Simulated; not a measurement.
# CdLi2, PBE: a self-consistent calculation at fixed positions

Program: an electronic-structure code (development build), plane waves with its own PAW datasets. The cell is a known structure type with other elements put in, then strained and with its atoms displaced. It was generated, and needn't be a real material.

## Input

Lengths are in Å, energies in eV and positions fractional. Keys for the starting density, mixing and convergence are left out.

```yaml
crystal:
  lattice:
    - [0.000941, 3.424244, -0.001992]
    - [3.425074, 0.000941, -0.000282]
    - [1.713509, 1.716137, -6.095235]
  atoms:
    - { symbol: Cd, position: [0.042656, 0.938109, 0.992344] }
    - { symbol: Li, position: [0.384881, 0.365383, 0.249863] }
    - { symbol: Li, position: [0.608315, 0.650164, 0.730095] }
kpoints:
  mp_grid: { grid: [6, 6, 3], shift: [0.5, 0.5, 0.0] }
magnetization:
  spin_polarized: false
scf:
  occupations: { method: fermi_dirac, width: 0.0653 }
  lower_state_search: "off"
hamiltonian:
  pseudopotentials: { kind: paw }
  xc: pbe
basis:
  ecutwfc: 420
```

## Result

- Free energy: -8664.0733 eV per cell, -2888.0244 eV per atom (its zero depends on the PAW datasets)
- Energy extrapolated to zero smearing: -8664.0650 eV per cell
- Valence electrons: 26
- k-points at the start of the run: 54
- Spin: not polarised

Electrons near each atom are the smooth valence density's integral over a sphere (radii in Å: Cd 1.40, Li 1.40). The spheres may overlap, only waves up to 11 Å⁻¹ are summed, and the values aren't ionic charges.

| Atom | Electrons |
|---|---|
| Cd 1 | 18.73 |
| Li 2 | 2.52 |
| Li 3 | 2.53 |

Long-wave Fourier components of the smooth valence density, as its integral over the cell times exp(-iG·r), in electrons:

| h k l | d, Å | Re | Im |
|---|---|---|---|
| 0 0 1 | 6.094 | 17.7 | 0.85 |
| 1 0 1 | 3.298 | 11.6 | -3.32 |
| 0 1 1 | 3.297 | 10.1 | 6.02 |
| 0 1 0 | 3.297 | 10.8 | 5.54 |
| 1 0 0 | 3.296 | 10.8 | -3.85 |
| 0 0 2 | 3.047 | 9.92 | 0.85 |
| 1 0 2 | 2.620 | 14.7 | -1.67 |
| 0 1 2 | 2.619 | 13.1 | 5.84 |
| 0 1 -1 | 2.618 | 14.1 | 3.76 |
| 1 0 -1 | 2.617 | 13.8 | -3.87 |
| 1 1 1 | 2.422 | 14.4 | 2.02 |
| 1 -1 0 | 2.421 | 12.1 | -6.68 |
| 1 1 2 | 2.252 | 9.97 | 2.24 |
| 1 -1 1 | 2.250 | 7.83 | -6.13 |

This state isn't known to be the ground state.
